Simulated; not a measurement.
# Br2Li2, PBEsol with spin-orbit coupling: a self-consistent calculation at fixed positions

Program: an electronic-structure code (development build), plane waves with its own PAW datasets. The cell is a crystal's, with a point defect. It was generated, and needn't be a real material.

## Input

Lengths are in Å, energies in eV and positions fractional. Keys for the starting density, mixing and convergence are left out.

```yaml
crystal:
  lattice:
    - [-2.712288, 0.008392, 2.757656]
    - [2.72683, 0.033466, 2.772198]
    - [0.025074, 5.535836, 0.041858]
  atoms:
    - { symbol: Br, position: [0.987253, 0.988014, 0.995613] }
    - { symbol: Li, position: [0.48878, 0.518601, 0.497957] }
    - { symbol: Br, position: [0.006164, 0.988521, 0.490975] }
    - { symbol: Li, position: [0.497159, 0.497222, 0.990017] }
kpoints:
  mp_grid: { grid: [5, 5, 3], shift: [0.0, 0.0, 0.0] }
magnetization:
  noncollinear: true
  spin_orbit: true
scf:
  occupations: { method: fermi_dirac, width: 0.094 }
hamiltonian:
  pseudopotentials: { kind: paw_fr }
  xc: pbesol
basis:
  ecutwfc: 420
```

## Result

- Free energy: -5882.3222 eV per cell, -1470.5806 eV per atom (its zero depends on the PAW datasets)
- Energy extrapolated to zero smearing: -5882.2934 eV per cell
- Valence electrons: 20
- k-points at the start of the run: 38
- Spin: spinor wavefunctions, with every site's spin moment under 0.01 μB

Electrons near each atom are the smooth valence density's integral over a sphere (radii in Å: Br 1.40, Li 1.40). The spheres may overlap, only waves up to 11 Å⁻¹ are summed, and the values aren't ionic charges.

| Atom | Electrons |
|---|---|
| Br 1 | 6.15 |
| Li 2 | 2.49 |
| Br 3 | 6.16 |
| Li 4 | 2.48 |

Long-wave Fourier components of the smooth valence density, as its integral over the cell times exp(-iG·r), in electrons:

| h k l | d, Å | Re | Im |
|---|---|---|---|
| 0 0 1 | 5.535 | 0.00 | -0.03 |
| 0 1 0 | 3.888 | 4.37 | 0.84 |
| 1 0 0 | 3.867 | 4.32 | -0.01 |
| 0 1 1 | 3.207 | 0.01 | -0.43 |
| 1 0 1 | 3.176 | -0.02 | 0.33 |
| 1 0 -1 | 3.164 | 0.01 | 0.69 |
| 0 1 -1 | 3.156 | -0.02 | -0.07 |
| 0 0 2 | 2.768 | 8.46 | 0.68 |
| 1 1 0 | 2.765 | 8.14 | 0.42 |
| 1 -1 0 | 2.719 | 7.91 | 0.08 |
| 1 1 1 | 2.488 | -0.03 | 0.39 |
| 1 1 -1 | 2.458 | -0.01 | 0.32 |
| 1 -1 -1 | 2.450 | 0.05 | -0.13 |
| 1 -1 1 | 2.432 | 0.03 | -0.07 |

This state isn't known to be the ground state.
